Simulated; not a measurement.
# LaS, a composed functional: a self-consistent calculation at fixed positions

Program: an electronic-structure code (development build), plane waves with its own PAW datasets. The cell is a known structure type with other elements put in, at an estimated volume. It was generated, and needn't be a real material.

## Input

Lengths are in Å, energies in eV and positions fractional. Keys for the starting density, mixing and convergence are left out.

```yaml
crystal:
  lattice:
    - [0.0, 2.911446, 2.911446]
    - [2.911446, 0.0, 2.911446]
    - [2.911446, 2.911446, 0.0]
  atoms:
    - { symbol: La, position: [0.0, 0.0, 0.0] }
    - { symbol: S, position: [0.5, 0.5, 0.5] }
kpoints:
  mp_grid: { grid: [3, 3, 3], shift: [0, 0, 0] }
magnetization:
  spin_polarized: false
scf:
  occupations: { method: gaussian, width: 0.2832 }
hamiltonian:
  pseudopotentials: { kind: paw }
  xc:
    exchange: pbe
    correlation: pbe
    exx: { coeff: 0.46, omega: 0.325 }
basis:
  ecutwfc: 420
```

## Result

The hybrid ran on the mesh above. Its free energy and density were then corrected to a 5×5×5 mesh, by adding the change that a PBE run showed between the two meshes.

- Free energy: -7166.1705 eV per cell, -3583.0852 eV per atom (its zero depends on the PAW datasets)
- Valence electrons: 17
- k-points at the start of the run: 4
- Spin: not polarised

Electrons near each atom are the smooth valence density's integral over a sphere (radii in Å: La 1.40, S 1.32). The spheres may overlap, only waves up to 11 Å⁻¹ are summed, and the values aren't ionic charges.

| Atom | Electrons |
|---|---|
| La 1 | 8.19 |
| S 2 | 5.50 |

Long-wave Fourier components of the smooth valence density, as its integral over the cell times exp(-iG·r), in electrons:

| h k l | d, Å | Re | Im |
|---|---|---|---|
| 0 0 1 | 3.362 | 1.54 | 0.00 |
| 0 1 0 | 3.362 | 1.54 | 0.00 |
| 1 0 0 | 3.362 | 1.54 | 0.00 |
| 1 1 1 | 3.362 | 1.54 | 0.00 |
| 0 1 1 | 2.911 | 6.27 | 0.00 |
| 1 0 1 | 2.911 | 6.27 | 0.00 |
| 1 1 0 | 2.911 | 6.27 | 0.00 |
| 0 1 -1 | 2.059 | 2.44 | 0.00 |
| 1 0 -1 | 2.059 | 2.44 | 0.00 |
| 1 1 2 | 2.059 | 2.44 | 0.00 |
| 1 -1 0 | 2.059 | 2.44 | 0.00 |
| 1 2 1 | 2.059 | 2.44 | 0.00 |
| 2 1 1 | 2.059 | 2.44 | 0.00 |
| 0 1 2 | 1.756 | 0.45 | 0.00 |

This state isn't known to be the ground state.
